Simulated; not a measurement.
# N4Be4Ca2, BLYP: a self-consistent calculation at fixed positions

Program: an electronic-structure code (development build), plane waves with its own PAW datasets. The cell is strained, with displaced atoms. It was generated, and needn't be a real material.

## Input

Lengths are in Å, energies in eV and positions fractional. Keys for the starting density, mixing and convergence are left out.

```yaml
crystal:
  lattice:
    - [-2.852202, 2.779138, 3.43333]
    - [2.830585, -2.779698, 3.416308]
    - [2.858828, 2.786324, -3.433783]
  atoms:
    - { symbol: "N", position: [0.32336, 0.851486, 0.170474] }
    - { symbol: "N", position: [0.836624, 0.68458, 0.49569] }
    - { symbol: "N", position: [0.624303, 0.130205, 0.798423] }
    - { symbol: "N", position: [0.163443, 0.328053, 0.499281] }
    - { symbol: Be, position: [0.923661, 0.393038, 0.286577] }
    - { symbol: Be, position: [0.387932, 0.152126, 0.512722] }
    - { symbol: Be, position: [0.148191, 0.630366, 0.73912] }
    - { symbol: Be, position: [0.615049, 0.885913, 0.516839] }
    - { symbol: Ca, position: [0.274557, 0.221242, 0.003921] }
    - { symbol: Ca, position: [0.752529, 0.723379, 0.997847] }
kpoints:
  mp_grid: { grid: [4, 4, 5], shift: [0.5, 0.5, 0.0] }
magnetization:
  spin_polarized: false
scf:
  occupations: { method: fermi_dirac, width: 0.0138 }
  lower_state_search: "off"
hamiltonian:
  pseudopotentials: { kind: paw }
  xc: blyp
basis:
  ecutwfc: 420
```

## Result

- Free energy: -5569.4764 eV per cell, -556.9476 eV per atom (its zero depends on the PAW datasets)
- Energy extrapolated to zero smearing: -5569.4764 eV per cell
- Valence electrons: 48
- k-points at the start of the run: 40
- Spin: not polarised

Electrons near each atom are the smooth valence density's integral over a sphere (radii in Å: N 1.02, Be 1.31, Ca 1.40). The spheres may overlap, only waves up to 11 Å⁻¹ are summed, and the values aren't ionic charges.

| Atom | Electrons |
|---|---|
| N 1 | 5.03 |
| N 2 | 5.01 |
| N 3 | 5.13 |
| N 4 | 5.22 |
| Be 5 | 3.70 |
| Be 6 | 4.28 |
| Be 7 | 3.60 |
| Be 8 | 4.10 |
| Ca 9 | 8.57 |
| Ca 10 | 8.54 |

Long-wave Fourier components of the smooth valence density, as the integral over the cell of the density times exp(-iG·r), in electrons:

| h k l | d, Å | Re | Im |
|---|---|---|---|
| 1 0 -1 | 4.390 | -0.80 | 0.78 |
| 0 1 0 | 4.363 | 1.82 | 0.45 |
| 0 1 -1 | 4.320 | 0.33 | 0.06 |
| 1 0 0 | 4.319 | -1.57 | -1.11 |
| 0 0 1 | 3.983 | 6.44 | 0.32 |
| 1 -1 0 | 3.974 | 7.54 | -4.00 |
| 1 1 -1 | 3.425 | 6.22 | -1.02 |
| 1 -1 -1 | 2.845 | 4.69 | -2.83 |
| 1 -1 1 | 2.783 | 3.68 | -3.73 |
| 1 1 -2 | 2.603 | -13.8 | -0.51 |
| 2 0 -1 | 2.600 | -13.8 | 0.42 |
| 1 1 0 | 2.591 | -15.5 | -0.12 |
| 0 2 -1 | 2.589 | -12.2 | -3.91 |
| 1 0 -2 | 2.382 | 7.67 | -0.45 |

This state isn't known to be the ground state.
